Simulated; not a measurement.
# PNbRh, a composed functional: a self-consistent calculation at fixed positions

Program: an electronic-structure code (development build), plane waves with its own PAW datasets. The cell is a known structure type with other elements put in, then strained and with its atoms displaced. It was generated, and needn't be a real material.

## Input

Lengths are in Å, energies in eV and positions fractional. Keys for the starting density, mixing and convergence are left out.

```yaml
crystal:
  lattice:
    - [0.028957, 2.900349, 2.963429]
    - [2.952437, 0.02808, 2.964306]
    - [2.919311, 2.868099, 0.061206]
  atoms:
    - { symbol: P, position: [0.377466, 0.218727, 0.173054] }
    - { symbol: Nb, position: [0.050674, 0.002741, 0.9388] }
    - { symbol: Rh, position: [0.480792, 0.534684, 0.45217] }
kpoints:
  mp_grid: { grid: [5, 5, 5], shift: [0.5, 0.0, 0.5] }
magnetization:
  spin_polarized: false
scf:
  occupations: { method: fermi_dirac }
  lower_state_search: "off"
hamiltonian:
  pseudopotentials: { kind: paw }
  xc: { exchange: r2scan, correlation: pbe }
basis:
  ecutwfc: 500
```

## Result

- Free energy: -11738.3424 eV per cell, -3912.7808 eV per atom (its zero depends on the PAW datasets)
- Energy extrapolated to zero smearing: -11738.2990 eV per cell
- Valence electrons: 35
- k-points at the start of the run: 63
- Spin: not polarised

Electrons near each atom are the smooth valence density's integral over a sphere (radii in Å: P 1.39, Nb 1.40, Rh 1.40). The spheres may overlap, only waves up to 11 Å⁻¹ are summed, and the values aren't ionic charges.

| Atom | Electrons |
|---|---|
| P 1 | 5.39 |
| Nb 2 | 11.48 |
| Rh 3 | 16.55 |

Long-wave Fourier components of the smooth valence density, as its integral over the cell times exp(-iG·r), in electrons:

| h k l | d, Å | Re | Im |
|---|---|---|---|
| 1 1 1 | 3.403 | -3.63 | 0.25 |
| 0 1 0 | 3.359 | -3.41 | 0.24 |
| 1 0 0 | 3.359 | -6.05 | -5.31 |
| 0 0 1 | 3.309 | -3.14 | -2.55 |
| 1 1 0 | 2.932 | 15.3 | -2.17 |
| 0 1 1 | 2.921 | 15.3 | 2.09 |
| 1 0 1 | 2.870 | 14.3 | 5.25 |
| 1 2 1 | 2.092 | 11.8 | 0.05 |
| 2 1 1 | 2.073 | 10.6 | 0.86 |
| 1 -1 0 | 2.049 | 10.3 | 0.85 |
| 1 0 -1 | 2.048 | 9.73 | -4.00 |
| 1 1 2 | 2.045 | 9.99 | 5.11 |
| 0 1 -1 | 2.030 | 9.86 | -5.00 |
| 2 2 1 | 1.784 | -2.65 | -1.34 |

This state isn't known to be the ground state.
